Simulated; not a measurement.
# Zr2Tl4, PBE: a self-consistent calculation at fixed positions

Program: an electronic-structure code (development build), plane waves with its own PAW datasets. The cell is a known structure type with other elements put in, then strained and with its atoms displaced. It was generated, and needn't be a real material.

## Input

Lengths are in Å, energies in eV and positions fractional. Keys for the starting density, mixing and convergence are left out.

```yaml
crystal:
  lattice:
    - [-0.019497, 4.360187, 4.361204]
    - [4.353182, -0.023736, 4.365443]
    - [4.327783, 4.339028, 0.001663]
  atoms:
    - { symbol: Zr, position: [0.978954, 0.028259, 0.99518] }
    - { symbol: Zr, position: [0.237267, 0.258193, 0.259528] }
    - { symbol: Tl, position: [0.602643, 0.614986, 0.647323] }
    - { symbol: Tl, position: [0.112977, 0.628287, 0.627204] }
    - { symbol: Tl, position: [0.620471, 0.631872, 0.123435] }
    - { symbol: Tl, position: [0.623215, 0.1359, 0.63139] }
kpoints:
  mp_grid: { grid: [4, 4, 4], shift: [0.0, 0.5, 0.5] }
magnetization:
  spin_polarized: false
scf:
  occupations: { method: fermi_dirac }
  lower_state_search: "off"
hamiltonian:
  pseudopotentials: { kind: paw }
  xc: pbe
basis:
  ecutwfc: 420
```

## Result

- Free energy: -54141.5244 eV per cell, -9023.5874 eV per atom (its zero depends on the PAW datasets)
- Energy extrapolated to zero smearing: -54141.4453 eV per cell
- Valence electrons: 76
- k-points at the start of the run: 32
- Spin: not polarised

Electrons near each atom are the smooth valence density's integral over a sphere (radii in Å: Zr 1.40, Tl 1.40). The spheres may overlap, only waves up to 11 Å⁻¹ are summed, and the values aren't ionic charges.

| Atom | Electrons |
|---|---|
| Zr 1 | 9.70 |
| Zr 2 | 9.70 |
| Tl 3 | 11.34 |
| Tl 4 | 11.33 |
| Tl 5 | 11.34 |
| Tl 6 | 11.34 |

Long-wave Fourier components of the smooth valence density, as its integral over the cell times exp(-iG·r), in electrons:

| h k l | d, Å | Re | Im |
|---|---|---|---|
| 0 1 0 | 5.053 | -6.45 | 3.30 |
| 1 0 0 | 5.046 | -5.44 | 5.79 |
| 1 1 1 | 5.016 | -5.95 | -4.60 |
| 0 0 1 | 5.014 | -4.39 | 7.04 |
| 1 1 0 | 4.362 | 1.77 | -0.45 |
| 1 0 1 | 4.361 | -1.31 | 1.16 |
| 0 1 1 | 4.350 | 0.24 | -0.32 |
| 1 -1 0 | 3.096 | 11.6 | 2.45 |
| 0 1 -1 | 3.085 | 11.7 | 0.76 |
| 2 1 1 | 3.083 | 12.0 | -1.72 |
| 1 2 1 | 3.082 | 11.9 | -1.57 |
| 1 0 -1 | 3.078 | 11.5 | 3.00 |
| 1 1 2 | 3.064 | 11.7 | -0.70 |
| 1 -1 1 | 2.638 | 14.4 | -10.5 |

This state isn't known to be the ground state.
